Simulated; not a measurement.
# Nb2P2, PBE: a self-consistent calculation at fixed positions

Program: an electronic-structure code (development build), plane waves with its own PAW datasets. The cell is a known structure type with other elements put in, at an estimated volume. It was generated, and needn't be a real material.

## Input

Lengths are in Å, energies in eV and positions fractional. Keys for the starting density, mixing and convergence are left out.

```yaml
crystal:
  lattice:
    - [0.0, 3.325486, 0.0]
    - [3.325486, 0.0, 0.0]
    - [1.662743, 1.662743, -5.68728]
  atoms:
    - { symbol: Nb, position: [0.0, 0.0, 0.0], spin: 1, spin_axis: [0.42036, 0.082, 0.90364] }
    - { symbol: Nb, position: [0.75, 0.25, 0.5], spin: 1, spin_axis: [0.74482, 0.374, 0.5526] }
    - { symbol: P, position: [0.5, 0.5, 0.0] }
    - { symbol: P, position: [0.25, 0.75, 0.5] }
kpoints:
  mp_grid: { grid: [6, 6, 3], shift: [0.0, 0.0, 0.5] }
magnetization:
  noncollinear: true
  spin_orbit: false
scf:
  occupations: { method: fermi_dirac }
hamiltonian:
  pseudopotentials: { kind: paw }
  xc: pbe
basis:
  ecutwfc: 420
```

## Result

- Free energy: -10616.9267 eV per cell, -2654.2317 eV per atom (its zero depends on the PAW datasets)
- Energy extrapolated to zero smearing: -10616.8994 eV per cell
- Valence electrons: 36
- k-points at the start of the run: 34
- Spin: spinor wavefunctions, with every site's spin moment under 0.01 μB

Electrons near each atom are the smooth valence density's integral over a sphere (radii in Å: Nb 1.40, P 1.39). The spheres may overlap, only waves up to 11 Å⁻¹ are summed, and the values aren't ionic charges.

| Atom | Electrons |
|---|---|
| Nb 1 | 11.75 |
| Nb 2 | 11.75 |
| P 3 | 5.17 |
| P 4 | 5.17 |

Long-wave Fourier components of the smooth valence density, as its integral over the cell times exp(-iG·r), in electrons:

| h k l | d, Å | Re | Im |
|---|---|---|---|
| 0 1 0 | 3.192 | 5.26 | -5.26 |
| 0 1 1 | 3.192 | 5.26 | 5.26 |
| 1 0 0 | 3.192 | 5.26 | 5.26 |
| 1 0 1 | 3.192 | 5.26 | -5.26 |
| 0 0 2 | 2.844 | 16.0 | 0.00 |
| 0 1 2 | 2.500 | 4.28 | -4.28 |
| 0 1 -1 | 2.500 | 4.28 | 4.28 |
| 1 0 2 | 2.500 | 4.28 | 4.28 |
| 1 0 -1 | 2.500 | 4.28 | -4.28 |
| 1 1 0 | 2.173 | 9.69 | 0.00 |
| 1 1 2 | 2.173 | 9.68 | 0.00 |
| 1 -1 1 | 2.173 | 9.69 | 0.00 |
| 1 -1 -1 | 2.173 | 9.69 | 0.00 |
| 0 1 3 | 1.878 | 3.05 | 3.05 |

This state isn't known to be the ground state.
